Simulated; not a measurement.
# Re2Co4, r2SCAN: a self-consistent calculation at fixed positions

Program: an electronic-structure code (development build), plane waves with its own PAW datasets. The cell is a known structure type with other elements put in, at an estimated volume. It was generated, and needn't be a real material.

## Input

Lengths are in Å, energies in eV and positions fractional. Keys for the starting density, mixing and convergence are left out.

```yaml
crystal:
  lattice:
    - [0.0, 3.279754, 3.279754]
    - [3.279754, 0.0, 3.279754]
    - [3.279754, 3.279754, 0.0]
  atoms:
    - { symbol: Re, position: [0.0, 0.0, 0.0] }
    - { symbol: Re, position: [0.25, 0.25, 0.25] }
    - { symbol: Co, position: [0.625, 0.625, 0.625] }
    - { symbol: Co, position: [0.125, 0.625, 0.625] }
    - { symbol: Co, position: [0.625, 0.625, 0.125] }
    - { symbol: Co, position: [0.625, 0.125, 0.625] }
kpoints:
  mp_grid: { grid: [5, 5, 5], shift: [0.0, 0.0, 0.0] }
magnetization:
  spin_polarized: false
scf:
  occupations: { method: fermi_dirac }
  lower_state_search: "off"
hamiltonian:
  pseudopotentials: { kind: paw }
  xc: r2scan
basis:
  ecutwfc: 500
```

## Result

- Free energy: -42286.5061 eV per cell, -7047.7510 eV per atom (its zero depends on the PAW datasets)
- Energy extrapolated to zero smearing: -42286.3590 eV per cell
- Valence electrons: 98
- k-points at the start of the run: 10
- Spin: not polarised

Electrons near each atom are the smooth valence density's integral over a sphere (radii in Å: Re 1.40, Co 1.39). The spheres may overlap, only waves up to 11 Å⁻¹ are summed, and the values aren't ionic charges.

| Atom | Electrons |
|---|---|
| Re 1 | 13.58 |
| Re 2 | 13.58 |
| Co 3 | 17.41 |
| Co 4 | 17.41 |
| Co 5 | 17.41 |
| Co 6 | 17.41 |

Long-wave Fourier components of the smooth valence density, as its integral over the cell times exp(-iG·r), in electrons:

| h k l | d, Å | Re | Im |
|---|---|---|---|
| 0 1 0 | 3.787 | -9.64 | 9.64 |
| 1 0 0 | 3.787 | -9.64 | 9.64 |
| 1 1 1 | 3.787 | -9.64 | -9.64 |
| 0 0 1 | 3.787 | -9.64 | 9.64 |
| 1 1 2 | 2.319 | 11.6 | 0.00 |
| 1 -1 0 | 2.319 | 11.6 | 0.00 |
| 0 1 -1 | 2.319 | 11.6 | 0.00 |
| 1 0 -1 | 2.319 | 11.6 | 0.00 |
| 1 2 1 | 2.319 | 11.6 | 0.00 |
| 2 1 1 | 2.319 | 11.6 | 0.00 |
| 0 1 2 | 1.978 | 17.7 | 17.7 |
| 0 2 1 | 1.978 | 17.7 | 17.7 |
| 1 0 2 | 1.978 | 17.7 | 17.7 |
| 1 2 0 | 1.978 | 17.7 | 17.7 |

This state isn't known to be the ground state.
